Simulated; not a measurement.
# Pt3Zn, PBE: a self-consistent calculation at fixed positions

Program: an electronic-structure code (development build), plane waves with its own PAW datasets. The cell is strained, with displaced atoms. It was generated, and needn't be a real material.

## Input

Lengths are in Å, energies in eV and positions fractional. Keys for the starting density, mixing and convergence are left out.

```yaml
crystal:
  lattice:
    - [3.75136, -0.096432, 0.01959]
    - [-0.096432, 3.826356, 0.020033]
    - [0.01959, 0.020033, 3.834817]
  atoms:
    - { symbol: Pt, position: [0.995404, 0.496771, 0.497256] }
    - { symbol: Pt, position: [0.503067, 0.01461, 0.50924] }
    - { symbol: Pt, position: [0.504469, 0.497172, 0.986643] }
    - { symbol: Zn, position: [0.998765, 0.013317, 0.003777] }
kpoints:
  mp_grid: { grid: [5, 5, 5], shift: [0.0, 0.0, 0.5] }
magnetization:
  spin_polarized: false
scf:
  occupations: { method: fermi_dirac }
  lower_state_search: "off"
hamiltonian:
  pseudopotentials: { kind: paw }
  xc: pbe
basis:
  ecutwfc: 420
```

## Result

- Free energy: -40888.7354 eV per cell, -10222.1838 eV per atom (its zero depends on the PAW datasets)
- Energy extrapolated to zero smearing: -40888.6768 eV per cell
- Valence electrons: 66
- k-points at the start of the run: 63
- Spin: not polarised

Electrons near each atom are the smooth valence density's integral over a sphere (radii in Å: Pt 1.40, Zn 1.40). The spheres may overlap, only waves up to 11 Å⁻¹ are summed, and the values aren't ionic charges.

| Atom | Electrons |
|---|---|
| Pt 1 | 17.32 |
| Pt 2 | 17.32 |
| Pt 3 | 17.29 |
| Zn 4 | 11.74 |

Long-wave Fourier components of the smooth valence density, as its integral over the cell times exp(-iG·r), in electrons:

| h k l | d, Å | Re | Im |
|---|---|---|---|
| 0 0 1 | 3.834 | -3.61 | 1.40 |
| 0 1 0 | 3.822 | -3.64 | -2.49 |
| 1 0 0 | 3.748 | -3.47 | 1.05 |
| 1 -1 0 | 2.747 | -1.96 | -0.53 |
| 0 1 1 | 2.722 | -1.77 | -0.02 |
| 1 0 1 | 2.695 | -1.82 | -1.87 |
| 0 1 -1 | 2.692 | -1.80 | 0.53 |
| 1 0 -1 | 2.666 | -1.70 | 1.58 |
| 1 1 0 | 2.610 | -1.59 | -0.11 |
| 1 -1 1 | 2.233 | 29.7 | 1.06 |
| 1 -1 -1 | 2.233 | 29.6 | 0.74 |
| 1 1 1 | 2.173 | 28.5 | -0.88 |
| 1 1 -1 | 2.143 | 28.1 | -1.17 |
| 0 0 2 | 1.917 | 23.7 | 0.22 |

This state isn't known to be the ground state.
